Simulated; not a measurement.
# TeCu2Fe2O6, BLYP: a self-consistent calculation at fixed positions

Program: an electronic-structure code (development build), plane waves with its own PAW datasets. The cell is a known structure type with other elements put in, at an estimated volume. It was generated, and needn't be a real material.

## Input

Lengths are in Å, energies in eV and positions fractional. Keys for the starting density, mixing and convergence are left out.

```yaml
crystal:
  lattice:
    - [2.69321419, 4.09469182, 0.0]
    - [2.69321419, -4.09469182, 0.0]
    - [2.25671329, 0.0, -5.13120583]
  atoms:
    - { symbol: Te, position: [0.0, 0.0, 0.0] }
    - { symbol: Cu, position: [0.66475, 0.33525, 0.0] }
    - { symbol: Cu, position: [0.33525, 0.66475, 0.0] }
    - { symbol: Fe, position: [0.18392, 0.81608, 0.5] }
    - { symbol: Fe, position: [0.81608, 0.18392, 0.5] }
    - { symbol: O, position: [0.3568, 0.0304, 0.7879] }
    - { symbol: O, position: [0.9696, 0.6432, 0.2121] }
    - { symbol: O, position: [0.6432, 0.9696, 0.2121] }
    - { symbol: O, position: [0.0304, 0.3568, 0.7879] }
    - { symbol: O, position: [0.7574, 0.7574, 0.836] }
    - { symbol: O, position: [0.2426, 0.2426, 0.164] }
kpoints:
  mp_grid: { grid: [4, 4, 4], shift: [0.5, 0.5, 0.5] }
magnetization:
  spin_polarized: false
scf:
  occupations: { method: fermi_dirac, width: 0.0638 }
  lower_state_search: "off"
hamiltonian:
  pseudopotentials: { kind: paw }
  xc: blyp
basis:
  ecutwfc: 420
```

## Result

- Free energy: -32642.2507 eV per cell, -2967.4773 eV per atom (its zero depends on the PAW datasets)
- Energy extrapolated to zero smearing: -32642.1727 eV per cell
- Valence electrons: 122
- k-points at the start of the run: 20
- Spin: not polarised

Electrons near each atom are the smooth valence density's integral over a sphere (radii in Å: Te 1.40, Cu 1.40, Fe 1.40, O 0.95). The spheres may overlap, only waves up to 11 Å⁻¹ are summed, and the values aren't ionic charges.

| Atom | Electrons |
|---|---|
| Te 1 | 16.52 |
| Cu 2 | 19.88 |
| Cu 3 | 19.88 |
| Fe 4 | 15.33 |
| Fe 5 | 15.33 |
| O 6 | 5.89 |
| O 7 | 5.89 |
| O 8 | 5.89 |
| O 9 | 5.89 |
| O 10 | 5.87 |
| O 11 | 5.87 |

Long-wave Fourier components of the smooth valence density, as its integral over the cell times exp(-iG·r), in electrons:

| h k l | d, Å | Re | Im |
|---|---|---|---|
| 0 0 1 | 5.131 | 29.5 | 0.00 |
| 0 1 0 | 4.224 | 9.71 | 0.00 |
| 1 0 0 | 4.224 | 9.71 | 0.00 |
| 1 -1 0 | 4.095 | -21.1 | 0.00 |
| 0 1 1 | 4.010 | -13.7 | 0.00 |
| 1 0 1 | 4.010 | -13.7 | 0.00 |
| 1 -1 1 | 3.200 | 13.9 | 0.00 |
| 1 -1 -1 | 3.200 | 13.9 | 0.00 |
| 0 1 -1 | 2.819 | -14.5 | 0.00 |
| 1 0 -1 | 2.819 | -14.5 | 0.00 |
| 1 1 1 | 2.683 | 17.1 | 0.00 |
| 0 1 2 | 2.632 | -3.55 | 0.00 |
| 1 0 2 | 2.632 | -3.55 | 0.00 |
| 0 0 2 | 2.566 | 37.9 | 0.00 |

This state isn't known to be the ground state.
